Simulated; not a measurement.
# In2ZnTe4As, PBE: a self-consistent calculation at fixed positions

Program: an electronic-structure code (development build), plane waves with its own PAW datasets. The cell is a crystal's, with a point defect. It was generated, and needn't be a real material.

## Input

Lengths are in Å, energies in eV and positions fractional. Keys for the starting density, mixing and convergence are left out.

```yaml
crystal:
  lattice:
    - [0.040561, 6.454545, 0.04339]
    - [6.346585, 0.040561, 0.211667]
    - [2.981975, 3.204177, -6.151533]
  atoms:
    - { symbol: In, position: [0.487717, 0.49222, 0.997615] }
    - { symbol: In, position: [0.753989, 0.254202, 0.4834] }
    - { symbol: Zn, position: [0.007446, 0.99787, 0.987758] }
    - { symbol: Te, position: [0.339175, 0.364034, 0.750096] }
    - { symbol: Te, position: [0.585207, 0.082306, 0.277528] }
    - { symbol: Te, position: [0.904657, 0.881585, 0.723812] }
    - { symbol: Te, position: [0.114713, 0.631866, 0.264788] }
    - { symbol: As, position: [0.695831, 0.677572, 0.333091] }
kpoints:
  mp_grid: { grid: [3, 3, 3], shift: [0.0, 0.0, 0.5] }
magnetization:
  spin_polarized: false
scf:
  occupations: { method: fermi_dirac }
  lower_state_search: "off"
hamiltonian:
  pseudopotentials: { kind: paw }
  xc: pbe
basis:
  ecutwfc: 420
```

## Result

- Free energy: -47290.0294 eV per cell, -5911.2537 eV per atom (its zero depends on the PAW datasets)
- Energy extrapolated to zero smearing: -47289.9712 eV per cell
- Valence electrons: 117
- k-points at the start of the run: 14
- Spin: not polarised

Electrons near each atom are the smooth valence density's integral over a sphere (radii in Å: In 1.40, Zn 1.40, Te 1.40, As 1.40). The spheres may overlap, only waves up to 11 Å⁻¹ are summed, and the values aren't ionic charges.

| Atom | Electrons |
|---|---|
| In 1 | 11.42 |
| In 2 | 11.55 |
| Zn 3 | 11.21 |
| Te 4 | 14.15 |
| Te 5 | 14.14 |
| Te 6 | 14.09 |
| Te 7 | 14.18 |
| As 8 | 14.18 |

Long-wave Fourier components of the smooth valence density, as its integral over the cell times exp(-iG·r), in electrons:

| h k l | d, Å | Re | Im |
|---|---|---|---|
| 0 0 1 | 6.268 | -1.80 | -11.7 |
| 0 1 0 | 5.813 | -2.61 | 2.94 |
| 1 0 0 | 5.769 | -1.81 | 16.1 |
| 1 0 1 | 5.708 | 14.7 | -10.2 |
| 0 1 1 | 5.508 | 13.7 | 7.28 |
| 1 1 1 | 4.548 | 6.22 | 13.6 |
| 1 -1 0 | 4.494 | 22.0 | -2.73 |
| 1 1 0 | 3.786 | 12.7 | 34.7 |
| 1 -1 1 | 3.721 | 20.2 | 36.3 |
| 0 1 -1 | 3.601 | -10.4 | -1.52 |
| 1 -1 -1 | 3.588 | 24.1 | -33.8 |
| 1 1 2 | 3.585 | 41.2 | -41.2 |
| 1 0 -1 | 3.529 | -9.95 | -23.8 |
| 1 0 2 | 3.487 | -8.52 | 0.63 |

This state isn't known to be the ground state.
